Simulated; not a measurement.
# F6Ag2Cs2, a composed functional: a self-consistent calculation at fixed positions

Program: an electronic-structure code (development build), plane waves with its own PAW datasets. The cell is strained, with displaced atoms. It was generated, and needn't be a real material.

## Input

Lengths are in Å, energies in eV and positions fractional. Keys for the starting density, mixing and convergence are left out.

```yaml
crystal:
  lattice:
    - [-3.465714, 3.442547, 4.507195]
    - [3.251076, -3.287014, 4.225265]
    - [3.341583, 3.162883, -4.388737]
  atoms:
    - { symbol: F, position: [0.701711, 0.216505, 0.950381] }
    - { symbol: F, position: [0.248514, 0.256463, 0.505689] }
    - { symbol: F, position: [0.248877, 0.775561, 0.037527] }
    - { symbol: F, position: [0.73527, 0.739831, 0.476519] }
    - { symbol: Ag, position: [0.50668, 0.99754, 0.490046] }
    - { symbol: Ag, position: [0.976383, 0.499854, 0.461456] }
    - { symbol: Cs, position: [0.240418, 0.255753, 0.003944] }
    - { symbol: Cs, position: [0.736658, 0.739253, 0.96804] }
    - { symbol: F, position: [0.763941, 0.281643, 0.513996] }
    - { symbol: F, position: [0.21404, 0.718864, 0.484647] }
kpoints:
  mp_grid: { grid: [4, 4, 4], shift: [0.0, 0.0, 0.5] }
magnetization:
  spin_polarized: false
scf:
  occupations: { method: fermi_dirac }
  lower_state_search: "off"
hamiltonian:
  pseudopotentials: { kind: paw }
  xc: { exchange: r2scan, correlation: pbesol }
basis:
  ecutwfc: 500
```

## Result

- Free energy: -31487.3587 eV per cell, -3148.7359 eV per atom (its zero depends on the PAW datasets)
- Energy extrapolated to zero smearing: -31487.3125 eV per cell
- Valence electrons: 98
- k-points at the start of the run: 32
- Spin: not polarised

Electrons near each atom are the smooth valence density's integral over a sphere (radii in Å: F 0.96, Ag 1.40, Cs 1.40). The spheres may overlap, only waves up to 11 Å⁻¹ are summed, and the values aren't ionic charges.

| Atom | Electrons |
|---|---|
| F 1 | 6.70 |
| F 2 | 6.66 |
| F 3 | 6.69 |
| F 4 | 6.68 |
| Ag 5 | 17.83 |
| Ag 6 | 17.98 |
| Cs 7 | 6.69 |
| Cs 8 | 6.69 |
| F 9 | 6.70 |
| F 10 | 6.74 |

Long-wave Fourier components of the smooth valence density, as its integral over the cell times exp(-iG·r), in electrons:

| h k l | d, Å | Re | Im |
|---|---|---|---|
| 1 0 -1 | 5.381 | 1.37 | -0.05 |
| 1 0 0 | 5.351 | -0.75 | 2.85 |
| 0 1 -1 | 5.177 | -0.05 | -3.04 |
| 0 1 0 | 5.136 | -1.43 | 0.25 |
| 1 -1 0 | 4.748 | -32.8 | -2.87 |
| 0 0 1 | 4.578 | -33.1 | -4.04 |
| 1 1 -1 | 4.360 | 33.1 | -1.64 |
| 2 0 -1 | 3.311 | -22.0 | -0.26 |
| 1 -1 1 | 3.300 | 21.5 | 4.02 |
| 1 -1 -1 | 3.292 | 22.3 | -3.14 |
| 1 1 -2 | 3.173 | -20.8 | 9.20 |
| 1 1 0 | 3.142 | -22.4 | -0.23 |
| 0 2 -1 | 3.120 | -21.0 | 3.25 |
| 2 -1 -1 | 2.881 | -1.20 | 2.25 |

This state isn't known to be the ground state.
